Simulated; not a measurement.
# Zn2P2Ca, PBE with spin-orbit coupling: a self-consistent calculation at fixed positions

Program: an electronic-structure code (development build), plane waves with its own PAW datasets. The cell matches entry 7221217 of the Crystallography Open Database, at 0.961 times its volume per atom.

## Input

Lengths are in Å, energies in eV and positions fractional. Keys for the starting density, mixing and convergence are left out.

```yaml
crystal:
  lattice:
    - [3.98510887, 0.0, 0.0]
    - [-1.99255443, 3.45120494, 0.0]
    - [0.0, 0.0, 6.74645969]
  atoms:
    - { symbol: Zn, position: [0.3333, 0.6667, 0.6318] }
    - { symbol: Zn, position: [0.6667, 0.3333, 0.3682] }
    - { symbol: P, position: [0.3333, 0.6667, 0.2606] }
    - { symbol: P, position: [0.6667, 0.3333, 0.7394] }
    - { symbol: Ca, position: [0.0, 0.0, 0.0] }
kpoints:
  mp_grid: { grid: [5, 5, 3], shift: [0.0, 0.0, 0.5] }
magnetization:
  noncollinear: true
  spin_orbit: true
scf:
  occupations: { method: fermi_dirac }
hamiltonian:
  pseudopotentials: { kind: paw_fr }
  xc: pbe
basis:
  ecutwfc: 420
```

## Result

- Free energy: -9969.9855 eV per cell, -1993.9971 eV per atom (its zero depends on the PAW datasets)
- Energy extrapolated to zero smearing: -9969.9850 eV per cell
- Valence electrons: 44
- k-points at the start of the run: 24
- Spin: spinor wavefunctions, with every site's spin moment under 0.01 μB

Electrons near each atom are the smooth valence density's integral over a sphere (radii in Å: Zn 1.40, P 1.39, Ca 1.40). The spheres may overlap, only waves up to 11 Å⁻¹ are summed, and the values aren't ionic charges.

| Atom | Electrons |
|---|---|
| Zn 1 | 11.41 |
| Zn 2 | 11.41 |
| P 3 | 4.70 |
| P 4 | 4.70 |
| Ca 5 | 8.49 |

Long-wave Fourier components of the smooth valence density, as its integral over the cell times exp(-iG·r), in electrons:

| h k l | d, Å | Re | Im |
|---|---|---|---|
| 0 0 1 | 6.747 | -6.82 | 0.00 |
| 1 -1 0 | 3.451 | -5.19 | 0.00 |
| 1 0 0 | 3.451 | -5.18 | 0.00 |
| 0 1 0 | 3.451 | -5.18 | 0.00 |
| 0 0 2 | 3.373 | 0.03 | 0.00 |
| 1 -1 1 | 3.072 | 4.06 | 0.00 |
| 1 -1 -1 | 3.072 | 19.1 | 0.00 |
| 0 1 1 | 3.072 | 4.05 | 0.00 |
| 0 1 -1 | 3.072 | 19.1 | 0.00 |
| 1 0 1 | 3.072 | 19.1 | 0.00 |
| 1 0 -1 | 3.072 | 4.05 | 0.00 |
| 1 -1 2 | 2.412 | 18.6 | 0.00 |
| 1 -1 -2 | 2.412 | -6.35 | 0.00 |
| 0 1 2 | 2.412 | 18.7 | 0.00 |

This state isn't known to be the ground state.
